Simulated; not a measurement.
# Ge2, PBE: a self-consistent calculation at fixed positions

Program: an electronic-structure code (development build), plane waves with its own PAW datasets. The system is an isolated atom, molecule or cluster in a periodic box.

## Input

Lengths are in Å, energies in eV and positions fractional. Keys for the starting density, mixing and convergence are left out.

```yaml
crystal:
  lattice:
    - [11.535242, 0.0, 0.0]
    - [0.0, 8.109758, 0.0]
    - [0.0, 0.0, 9.500636]
  atoms:
    - { symbol: Ge, position: [0.167169, 0.412765, 0.847642] }
    - { symbol: Ge, position: [0.378007, 0.365894, 0.870731] }
kpoints:
  mp_grid: { grid: [1, 1, 1], shift: [0.0, 0.0, 0.0] }
magnetization:
  spin_polarized: false
scf:
  occupations: { method: fermi_dirac }
  lower_state_search: "off"
hamiltonian:
  pseudopotentials: { kind: paw }
  xc: pbe
basis:
  ecutwfc: 420
```

## Result

- Free energy: -8585.3973 eV per cell, -4292.6987 eV per atom (its zero depends on the PAW datasets)
- Energy extrapolated to zero smearing: -8585.2229 eV per cell
- Valence electrons: 28
- k-points at the start of the run: 1
- Spin: not polarised

Electrons near each atom are the smooth valence density's integral over a sphere (radii in Å: Ge 1.40). The spheres may overlap, only waves up to 11 Å⁻¹ are summed, and the values aren't ionic charges.

| Atom | Electrons |
|---|---|
| Ge 1 | 12.52 |
| Ge 2 | 12.52 |

Long-wave Fourier components of the smooth valence density, as its integral over the cell times exp(-iG·r), in electrons:

| h k l | d, Å | Re | Im |
|---|---|---|---|
| 1 0 0 | 11.535 | -3.01 | -21.1 |
| 0 0 1 | 9.501 | 16.8 | 20.6 |
| 0 1 0 | 8.110 | -19.9 | -16.6 |
| 1 0 1 | 7.333 | 12.9 | -14.1 |
| 1 0 -1 | 7.333 | -18.3 | -11.1 |
| 1 1 0 | 6.634 | -11.6 | 18.8 |
| 1 -1 0 | 6.634 | 13.0 | 11.7 |
| 0 1 1 | 6.168 | 0.23 | -25.0 |
| 0 1 -1 | 6.168 | -24.0 | 4.61 |
| 2 0 0 | 5.768 | -5.77 | 1.68 |
| 1 1 1 | 5.439 | -20.1 | 2.68 |
| 1 1 -1 | 5.439 | 7.16 | 20.8 |
| 1 -1 1 | 5.439 | -0.73 | 15.4 |
| 1 -1 -1 | 5.439 | 17.8 | -2.71 |

This state isn't known to be the ground state.
